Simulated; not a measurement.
# Sr8Pd4, PBE: a self-consistent calculation at fixed positions

Program: an electronic-structure code (development build), plane waves with its own PAW datasets. The cell is a known structure type with other elements put in, then strained and with its atoms displaced. It was generated, and needn't be a real material.

## Input

Lengths are in Å, energies in eV and positions fractional. Keys for the starting density, mixing and convergence are left out.

```yaml
crystal:
  lattice:
    - [8.436045, 0.27051, -0.035641]
    - [0.158329, 4.882752, 0.090033]
    - [-0.042949, 0.185366, 10.170493]
  atoms:
    - { symbol: Sr, position: [0.846592, 0.221359, 0.062517] }
    - { symbol: Sr, position: [0.689085, 0.781506, 0.574061] }
    - { symbol: Sr, position: [0.354932, 0.276829, 0.414893] }
    - { symbol: Sr, position: [0.157494, 0.803701, 0.901526] }
    - { symbol: Sr, position: [0.949299, 0.195821, 0.674272] }
    - { symbol: Sr, position: [0.515948, 0.755628, 0.169054] }
    - { symbol: Sr, position: [0.438698, 0.299601, 0.831958] }
    - { symbol: Sr, position: [0.02078, 0.717751, 0.322556] }
    - { symbol: Pd, position: [0.276907, 0.265434, 0.08071] }
    - { symbol: Pd, position: [0.255898, 0.790274, 0.62054] }
    - { symbol: Pd, position: [0.711847, 0.263382, 0.39244] }
    - { symbol: Pd, position: [0.766694, 0.774375, 0.878803] }
kpoints:
  mp_grid: { grid: [2, 4, 2], shift: [0.0, 0.0, 0.0] }
magnetization:
  spin_polarized: false
scf:
  occupations: { method: fermi_dirac }
  lower_state_search: "off"
hamiltonian:
  pseudopotentials: { kind: paw }
  xc: pbe
basis:
  ecutwfc: 420
```

## Result

- Free energy: -56248.8000 eV per cell, -4687.4000 eV per atom (its zero depends on the PAW datasets)
- Energy extrapolated to zero smearing: -56248.6760 eV per cell
- Valence electrons: 152
- k-points at the start of the run: 12
- Spin: not polarised

Electrons near each atom are the smooth valence density's integral over a sphere (radii in Å: Sr 1.40, Pd 1.40). The spheres may overlap, only waves up to 11 Å⁻¹ are summed, and the values aren't ionic charges.

| Atom | Electrons |
|---|---|
| Sr 1 | 8.03 |
| Sr 2 | 8.08 |
| Sr 3 | 8.04 |
| Sr 4 | 8.10 |
| Sr 5 | 8.03 |
| Sr 6 | 8.00 |
| Sr 7 | 8.03 |
| Sr 8 | 7.97 |
| Pd 9 | 17.18 |
| Pd 10 | 17.14 |
| Pd 11 | 17.17 |
| Pd 12 | 17.15 |

Long-wave Fourier components of the smooth valence density, as its integral over the cell times exp(-iG·r), in electrons:

| h k l | d, Å | Re | Im |
|---|---|---|---|
| 0 0 1 | 10.165 | 2.19 | 5.80 |
| 1 0 0 | 8.422 | -4.45 | -0.07 |
| 1 0 -1 | 6.518 | 0.39 | -12.0 |
| 1 0 1 | 6.453 | 4.67 | 1.46 |
| 0 0 2 | 5.082 | 12.4 | 4.09 |
| 0 1 0 | 4.873 | 6.25 | -0.28 |
| 0 1 1 | 4.459 | -26.1 | 6.56 |
| 1 0 -2 | 4.371 | 29.5 | -1.66 |
| 1 1 0 | 4.341 | 3.78 | 9.53 |
| 1 0 2 | 4.332 | -34.6 | -0.88 |
| 0 1 -1 | 4.332 | 25.9 | -10.7 |
| 2 0 0 | 4.211 | -43.8 | 9.33 |
| 1 -1 0 | 4.104 | 6.00 | -6.23 |
| 1 1 1 | 4.033 | -22.2 | 5.23 |

This state isn't known to be the ground state.
